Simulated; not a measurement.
# Th2Ga4, revPBE: a self-consistent calculation at fixed positions

Program: an electronic-structure code (development build), plane waves with its own PAW datasets. The cell is strained, with displaced atoms. It was generated, and needn't be a real material.

## Input

Lengths are in Å, energies in eV and positions fractional. Keys for the starting density, mixing and convergence are left out.

```yaml
crystal:
  lattice:
    - [-0.006723, 4.269476, -0.00488]
    - [4.269898, -0.006723, -0.005016]
    - [2.140268, 2.139821, -7.400864]
  atoms:
    - { symbol: Th, position: [0.002315, 0.984698, 0.997141] }
    - { symbol: Th, position: [0.760335, 0.242605, 0.531444] }
    - { symbol: Ga, position: [0.428361, 0.40203, 0.172689] }
    - { symbol: Ga, position: [0.18897, 0.678977, 0.663731] }
    - { symbol: Ga, position: [0.330443, 0.823045, 0.330604] }
    - { symbol: Ga, position: [0.642625, 0.578755, 0.848994] }
kpoints:
  mp_grid: { grid: [5, 5, 3], shift: [0.5, 0.5, 0.5] }
magnetization:
  spin_polarized: false
scf:
  occupations: { method: fermi_dirac }
  lower_state_search: "off"
hamiltonian:
  pseudopotentials: { kind: paw }
  xc: revpbe
basis:
  ecutwfc: 420
```

## Result

- Free energy: -41644.5338 eV per cell, -6940.7556 eV per atom (its zero depends on the PAW datasets)
- Energy extrapolated to zero smearing: -41644.5120 eV per cell
- Valence electrons: 76
- k-points at the start of the run: 38
- Spin: not polarised

Electrons near each atom are the smooth valence density's integral over a sphere (radii in Å: Th 1.40, Ga 1.40). The spheres may overlap, only waves up to 11 Å⁻¹ are summed, and the values aren't ionic charges.

| Atom | Electrons |
|---|---|
| Th 1 | 8.50 |
| Th 2 | 8.49 |
| Ga 3 | 12.31 |
| Ga 4 | 12.34 |
| Ga 5 | 12.28 |
| Ga 6 | 12.38 |

Long-wave Fourier components of the smooth valence density, as its integral over the cell times exp(-iG·r), in electrons:

| h k l | d, Å | Re | Im |
|---|---|---|---|
| 0 0 1 | 7.396 | 0.78 | 1.02 |
| 0 1 1 | 4.105 | -11.5 | -10.4 |
| 1 0 1 | 4.104 | -13.6 | 17.0 |
| 0 1 0 | 4.100 | -11.2 | 12.2 |
| 1 0 0 | 4.099 | -10.5 | -9.13 |
| 0 0 2 | 3.698 | -8.66 | -1.03 |
| 0 1 2 | 3.232 | 1.02 | -4.59 |
| 1 0 2 | 3.231 | 2.50 | 6.80 |
| 0 1 -1 | 3.224 | 3.18 | 3.07 |
| 1 0 -1 | 3.224 | 7.17 | -3.15 |
| 1 -1 0 | 3.024 | -0.81 | -4.08 |
| 1 1 1 | 3.014 | -0.58 | -2.01 |
| 1 -1 -1 | 2.799 | 22.4 | -2.35 |
| 1 -1 1 | 2.799 | 25.0 | -5.32 |

This state isn't known to be the ground state.
